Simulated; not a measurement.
# BaHSnGa, HSE06 with spin-orbit coupling: a self-consistent calculation at fixed positions

Program: an electronic-structure code (development build), plane waves with its own PAW datasets. The cell is a known structure type with other elements put in, at an estimated volume. It was generated, and needn't be a real material.

## Input

Lengths are in Å, energies in eV and positions fractional. Keys for the starting density, mixing and convergence are left out.

```yaml
crystal:
  lattice:
    - [4.505249, 0.0, 0.0]
    - [-2.252625, 3.901662, 0.0]
    - [0.0, 0.0, 5.519938]
  atoms:
    - { symbol: Ba, position: [0.0, 0.0, 0.0] }
    - { symbol: H, position: [0.6667, 0.3333, 0.8759] }
    - { symbol: Sn, position: [0.3333, 0.6667, 0.4555] }
    - { symbol: Ga, position: [0.6667, 0.3333, 0.5423] }
kpoints:
  mp_grid: { grid: [3, 3, 2], shift: [0, 0, 0] }
magnetization:
  noncollinear: true
  spin_orbit: true
scf:
  occupations: { method: fermi_dirac }
hamiltonian:
  pseudopotentials: { kind: paw_fr }
  xc: hse06
basis:
  ecutwfc: 420
```

## Result

The hybrid ran on the mesh above. Its free energy and density were then corrected to a 5×5×3 mesh, by adding the change that a PBE run showed between the two meshes.

- Free energy: -15780.0140 eV per cell, -3945.0035 eV per atom (its zero depends on the PAW datasets)
- Valence electrons: 38
- k-points at the start of the run: 8
- Spin: spinor wavefunctions, with every site's spin moment under 0.01 μB

Electrons near each atom are the smooth valence density's integral over a sphere (radii in Å: Ba 1.40, H 0.66, Sn 1.40, Ga 1.40). The spheres may overlap, only waves up to 11 Å⁻¹ are summed, and the values aren't ionic charges.

| Atom | Electrons |
|---|---|
| Ba 1 | 7.33 |
| H 2 | 0.65 |
| Sn 3 | 12.42 |
| Ga 4 | 12.06 |

Long-wave Fourier components of the smooth valence density, as its integral over the cell times exp(-iG·r), in electrons:

| h k l | d, Å | Re | Im |
|---|---|---|---|
| 0 0 1 | 5.520 | -14.7 | 0.41 |
| 1 0 0 | 3.902 | -5.58 | 0.97 |
| 0 1 0 | 3.902 | -5.58 | -0.97 |
| 1 -1 0 | 3.902 | -5.59 | -0.97 |
| 1 0 1 | 3.186 | 7.46 | -0.48 |
| 1 0 -1 | 3.186 | 16.8 | 0.10 |
| 0 1 1 | 3.186 | 16.8 | -0.10 |
| 0 1 -1 | 3.186 | 7.46 | 0.48 |
| 1 -1 1 | 3.186 | 16.8 | -0.10 |
| 1 -1 -1 | 3.186 | 7.47 | 0.48 |
| 0 0 2 | 2.760 | 16.7 | 0.29 |
| 0 1 2 | 2.253 | -9.73 | -1.26 |
| 0 1 -2 | 2.253 | 1.44 | -1.33 |
| 1 0 2 | 2.253 | 1.44 | 1.33 |

This state isn't known to be the ground state.
